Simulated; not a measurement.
# S4Nb2Na2, PBEsol with spin-orbit coupling: a self-consistent calculation at fixed positions

Program: an electronic-structure code (development build), plane waves with its own PAW datasets. The cell is strained, with displaced atoms. It was generated, and needn't be a real material.

## Input

Lengths are in Å, energies in eV and positions fractional. Keys for the starting density, mixing and convergence are left out.

```yaml
crystal:
  lattice:
    - [1.766451, 2.879321, 0.027583]
    - [-1.649919, 2.812041, -0.041383]
    - [0.297501, -0.034369, 14.450783]
  atoms:
    - { symbol: S, position: [0.33663, 0.334387, 0.139411] }
    - { symbol: S, position: [0.661601, 0.634686, 0.642788] }
    - { symbol: S, position: [0.334522, 0.332472, 0.361564] }
    - { symbol: S, position: [0.633794, 0.666442, 0.861931] }
    - { symbol: Nb, position: [0.997715, 0.005847, 0.250632], spin: 1, spin_axis: [0.02058, -0.00238, 0.99979] }
    - { symbol: Nb, position: [0.011568, 0.007908, 0.747627], spin: 1, spin_axis: [0.02058, -0.00238, 0.99979] }
    - { symbol: Na, position: [0.990684, 0.00853, 0.002699] }
    - { symbol: Na, position: [0.964956, 0.004624, 0.498838] }
kpoints:
  mp_grid: { grid: [6, 6, 2], shift: [0.5, 0.0, 0.0] }
magnetization:
  noncollinear: true
  spin_orbit: true
scf:
  occupations: { method: fermi_dirac }
hamiltonian:
  pseudopotentials: { kind: paw_fr }
  xc: pbesol
basis:
  ecutwfc: 420
```

## Result

- Free energy: -15494.3034 eV per cell, -1936.7879 eV per atom (its zero depends on the PAW datasets)
- Energy extrapolated to zero smearing: -15494.3011 eV per cell
- Valence electrons: 68
- k-points at the start of the run: 72
- Spin: spinor wavefunctions, with every site's spin moment under 0.01 μB

Electrons near each atom are the smooth valence density's integral over a sphere (radii in Å: S 1.32, Nb 1.40, Na 1.40). The spheres may overlap, only waves up to 11 Å⁻¹ are summed, and the values aren't ionic charges.

| Atom | Electrons |
|---|---|
| S 1 | 5.50 |
| S 2 | 5.56 |
| S 3 | 5.50 |
| S 4 | 5.45 |
| Nb 5 | 11.44 |
| Nb 6 | 11.48 |
| Na 7 | 8.39 |
| Na 8 | 8.38 |

Long-wave Fourier components of the smooth valence density, as the integral over the cell of the density times exp(-iG·r), in electrons:

| h k l | d, Å | Re | Im |
|---|---|---|---|
| 0 0 1 | 14.442 | -0.13 | -0.14 |
| 0 0 2 | 7.221 | -10.1 | -0.33 |
| 0 0 3 | 4.814 | 0.69 | -0.77 |
| 0 0 4 | 3.610 | 17.4 | 0.55 |
| 1 0 0 | 2.979 | 20.7 | 1.14 |
| 1 0 1 | 2.937 | -6.13 | -1.69 |
| 1 0 -1 | 2.899 | 5.45 | -0.64 |
| 0 0 5 | 2.888 | -0.92 | -0.86 |
| 0 1 0 | 2.875 | 20.6 | -1.38 |
| 1 1 0 | 2.844 | 21.8 | -0.03 |
| 0 1 -1 | 2.841 | 6.10 | 0.56 |
| 0 1 1 | 2.800 | -5.73 | -0.40 |
| 1 1 -1 | 2.793 | -7.06 | -1.69 |
| 1 1 1 | 2.787 | 7.00 | -0.73 |

This state isn't known to be the ground state.
